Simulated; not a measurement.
# LaAg, r2SCAN with spin-orbit coupling: a self-consistent calculation at fixed positions

Program: an electronic-structure code (development build), plane waves with its own PAW datasets. The cell is a known structure type with other elements put in, then strained and with its atoms displaced. It was generated, and needn't be a real material.

## Input

Lengths are in Å, energies in eV and positions fractional. Keys for the starting density, mixing and convergence are left out.

```yaml
crystal:
  lattice:
    - [-0.000146, 3.008496, 3.019322]
    - [3.067187, -0.023632, 3.042807]
    - [3.04641, 3.011204, -0.002854]
  atoms:
    - { symbol: La, position: [0.9681, 0.966716, 0.063341] }
    - { symbol: Ag, position: [0.468281, 0.522552, 0.48839] }
kpoints:
  mp_grid: { grid: [5, 5, 5], shift: [0.5, 0.0, 0.0] }
magnetization:
  noncollinear: true
  spin_orbit: true
scf:
  occupations: { method: fermi_dirac, width: 0.0129 }
hamiltonian:
  pseudopotentials: { kind: paw_fr }
  xc: r2scan
basis:
  ecutwfc: 500
```

## Result

- Free energy: -13846.7077 eV per cell, -6923.3539 eV per atom (its zero depends on the PAW datasets)
- Energy extrapolated to zero smearing: -13846.7066 eV per cell
- Valence electrons: 30
- k-points at the start of the run: 63
- Spin: spinor wavefunctions, with every site's spin moment under 0.01 μB

Electrons near each atom are the smooth valence density's integral over a sphere (radii in Å: La 1.40, Ag 1.40). The spheres may overlap, only waves up to 11 Å⁻¹ are summed, and the values aren't ionic charges.

| Atom | Electrons |
|---|---|
| La 1 | 8.23 |
| Ag 2 | 18.27 |

Long-wave Fourier components of the smooth valence density, as its integral over the cell times exp(-iG·r), in electrons:

| h k l | d, Å | Re | Im |
|---|---|---|---|
| 0 1 0 | 3.533 | -8.94 | 3.06 |
| 0 0 1 | 3.501 | -9.31 | -2.98 |
| 1 0 0 | 3.497 | -8.79 | -1.77 |
| 1 1 1 | 3.496 | -8.84 | -1.77 |
| 0 1 1 | 3.057 | 16.7 | -1.63 |
| 1 1 0 | 3.032 | 16.4 | 2.30 |
| 1 0 1 | 3.022 | 16.1 | 2.66 |
| 1 2 1 | 2.160 | 11.0 | 0.31 |
| 1 -1 0 | 2.156 | 10.5 | 3.05 |
| 0 1 -1 | 2.150 | 10.4 | -0.89 |
| 1 0 -1 | 2.146 | 10.5 | 2.18 |
| 1 1 2 | 2.142 | 10.6 | 1.15 |
| 2 1 1 | 2.131 | 10.3 | 3.30 |
| 0 2 1 | 1.848 | -6.20 | 1.59 |

A later search on this cell and these settings reached a state 2.1 meV per atom lower, so the state above isn't the ground state.
